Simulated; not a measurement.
# Pd4Sm4Bi2, BLYP: a self-consistent calculation at fixed positions

Program: an electronic-structure code (development build), plane waves with its own PAW datasets. The cell is a known structure type with other elements put in, at an estimated volume. It was generated, and needn't be a real material.

## Input

Lengths are in Å, energies in eV and positions fractional. Keys for the starting density, mixing and convergence are left out.

```yaml
crystal:
  lattice:
    - [7.812059, 0.0, 0.0]
    - [0.0, 7.812059, 0.0]
    - [0.0, 0.0, 3.759961]
  atoms:
    - { symbol: Pd, position: [0.3745, 0.8745, 0.0] }
    - { symbol: Pd, position: [0.1255, 0.3745, 0.0] }
    - { symbol: Pd, position: [0.6255, 0.1255, 0.0] }
    - { symbol: Pd, position: [0.8745, 0.6255, 0.0] }
    - { symbol: Sm, position: [0.176, 0.676, 0.5] }
    - { symbol: Sm, position: [0.324, 0.176, 0.5] }
    - { symbol: Sm, position: [0.824, 0.324, 0.5] }
    - { symbol: Sm, position: [0.676, 0.824, 0.5] }
    - { symbol: Bi, position: [0.0, 0.0, 0.0] }
    - { symbol: Bi, position: [0.5, 0.5, 0.0] }
kpoints:
  mp_grid: { grid: [3, 3, 5], shift: [0.0, 0.0, 0.0] }
magnetization:
  spin_polarized: false
scf:
  occupations: { method: fermi_dirac, width: 0.0527 }
  lower_state_search: "off"
hamiltonian:
  pseudopotentials: { kind: paw }
  xc: blyp
basis:
  ecutwfc: 420
```

## Result

- Free energy: -85851.8787 eV per cell, -8585.1879 eV per atom (its zero depends on the PAW datasets)
- Energy extrapolated to zero smearing: -85851.5612 eV per cell
- Valence electrons: 166
- k-points at the start of the run: 9
- Spin: not polarised

Electrons near each atom are the smooth valence density's integral over a sphere (radii in Å: Pd 1.40, Sm 1.40, Bi 1.40). The spheres may overlap, only waves up to 11 Å⁻¹ are summed, and the values aren't ionic charges.

| Atom | Electrons |
|---|---|
| Pd 1 | 17.41 |
| Pd 2 | 17.41 |
| Pd 3 | 17.41 |
| Pd 4 | 17.41 |
| Sm 5 | 13.79 |
| Sm 6 | 13.79 |
| Sm 7 | 13.79 |
| Sm 8 | 13.79 |
| Bi 9 | 12.97 |
| Bi 10 | 12.97 |

Long-wave Fourier components of the smooth valence density, as its integral over the cell times exp(-iG·r), in electrons:

| h k l | d, Å | Re | Im |
|---|---|---|---|
| 1 1 0 | 5.524 | -17.4 | 0.00 |
| 1 -1 0 | 5.524 | -17.4 | 0.00 |
| 0 2 0 | 3.906 | -5.96 | 0.00 |
| 2 0 0 | 3.906 | -5.96 | 0.00 |
| 0 0 1 | 3.760 | 32.0 | 0.00 |
| 1 2 0 | 3.494 | 8.48 | 0.00 |
| 1 -2 0 | 3.494 | -8.48 | 0.00 |
| 2 1 0 | 3.494 | -8.48 | 0.00 |
| 2 -1 0 | 3.494 | 8.48 | 0.00 |
| 1 1 1 | 3.108 | -0.22 | 0.00 |
| 1 1 -1 | 3.108 | -0.22 | 0.00 |
| 1 -1 1 | 3.108 | -0.22 | 0.00 |
| 1 -1 -1 | 3.108 | -0.22 | 0.00 |
| 2 2 0 | 2.762 | 25.9 | 0.00 |

A later search on this cell and these settings reached a state 24 meV per atom lower, so the state above isn't the ground state.
